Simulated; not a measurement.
# Ta4Se8Ga, PBE: a self-consistent calculation at fixed positions

Program: an electronic-structure code (development build), plane waves with its own PAW datasets. The cell is a known structure type with other elements put in, then strained and with its atoms displaced. It was generated, and needn't be a real material.

## Input

Lengths are in Å, energies in eV and positions fractional. Keys for the starting density, mixing and convergence are left out.

```yaml
crystal:
  lattice:
    - [-0.016107, 5.478864, 5.400211]
    - [5.380765, 0.033517, 5.350587]
    - [5.306667, 5.355142, 0.107615]
  atoms:
    - { symbol: Ta, position: [0.605651, 0.586792, 0.602215] }
    - { symbol: Ta, position: [0.210312, 0.591895, 0.591836] }
    - { symbol: Ta, position: [0.592509, 0.592357, 0.21098] }
    - { symbol: Ta, position: [0.593424, 0.202267, 0.590547] }
    - { symbol: Se, position: [0.860237, 0.865536, 0.856933] }
    - { symbol: Se, position: [0.416877, 0.856414, 0.866971] }
    - { symbol: Se, position: [0.835087, 0.881031, 0.414441] }
    - { symbol: Se, position: [0.859459, 0.396371, 0.879794] }
    - { symbol: Se, position: [0.367008, 0.365076, 0.360158] }
    - { symbol: Se, position: [0.92009, 0.360142, 0.359691] }
    - { symbol: Se, position: [0.344104, 0.38095, 0.892744] }
    - { symbol: Se, position: [0.372144, 0.90368, 0.349468] }
    - { symbol: Ga, position: [0.998516, 0.013267, 0.001525] }
kpoints:
  mp_grid: { grid: [3, 3, 3], shift: [0.0, 0.5, 0.5] }
magnetization:
  spin_polarized: false
scf:
  occupations: { method: gaussian, width: 0.1599 }
  lower_state_search: "off"
hamiltonian:
  pseudopotentials: { kind: paw }
  xc: pbe
basis:
  ecutwfc: 420
```

## Result

- Free energy: -87273.3948 eV per cell, -6713.3381 eV per atom (its zero depends on the PAW datasets)
- Energy extrapolated to zero smearing: -87273.3458 eV per cell
- Valence electrons: 193
- k-points at the start of the run: 14
- Spin: not polarised

Electrons near each atom are the smooth valence density's integral over a sphere (radii in Å: Ta 1.40, Se 1.40, Ga 1.40). The spheres may overlap, only waves up to 11 Å⁻¹ are summed, and the values aren't ionic charges.

| Atom | Electrons |
|---|---|
| Ta 1 | 11.08 |
| Ta 2 | 11.24 |
| Ta 3 | 11.24 |
| Ta 4 | 11.18 |
| Se 5 | 14.95 |
| Se 6 | 15.01 |
| Se 7 | 15.03 |
| Se 8 | 15.05 |
| Se 9 | 15.27 |
| Se 10 | 15.08 |
| Se 11 | 15.27 |
| Se 12 | 15.14 |
| Ga 13 | 11.92 |

Long-wave Fourier components of the smooth valence density, as its integral over the cell times exp(-iG·r), in electrons:

| h k l | d, Å | Re | Im |
|---|---|---|---|
| 1 0 0 | 6.258 | -14.2 | 9.60 |
| 1 1 1 | 6.234 | -12.7 | -13.1 |
| 0 1 0 | 6.182 | -12.4 | 5.75 |
| 0 0 1 | 6.069 | -11.3 | 7.04 |
| 1 0 1 | 5.398 | 12.2 | 0.09 |
| 0 1 1 | 5.351 | 7.25 | -0.16 |
| 1 1 0 | 5.320 | 8.92 | -0.38 |
| 2 1 1 | 3.846 | 15.5 | 8.79 |
| 1 -1 0 | 3.833 | 15.5 | 10.9 |
| 1 2 1 | 3.794 | 14.8 | -4.62 |
| 1 1 2 | 3.768 | 15.0 | -2.58 |
| 1 0 -1 | 3.752 | 17.6 | -2.35 |
| 0 1 -1 | 3.734 | 15.0 | 1.45 |
| 2 0 1 | 3.287 | 14.3 | 7.81 |

This state isn't known to be the ground state.
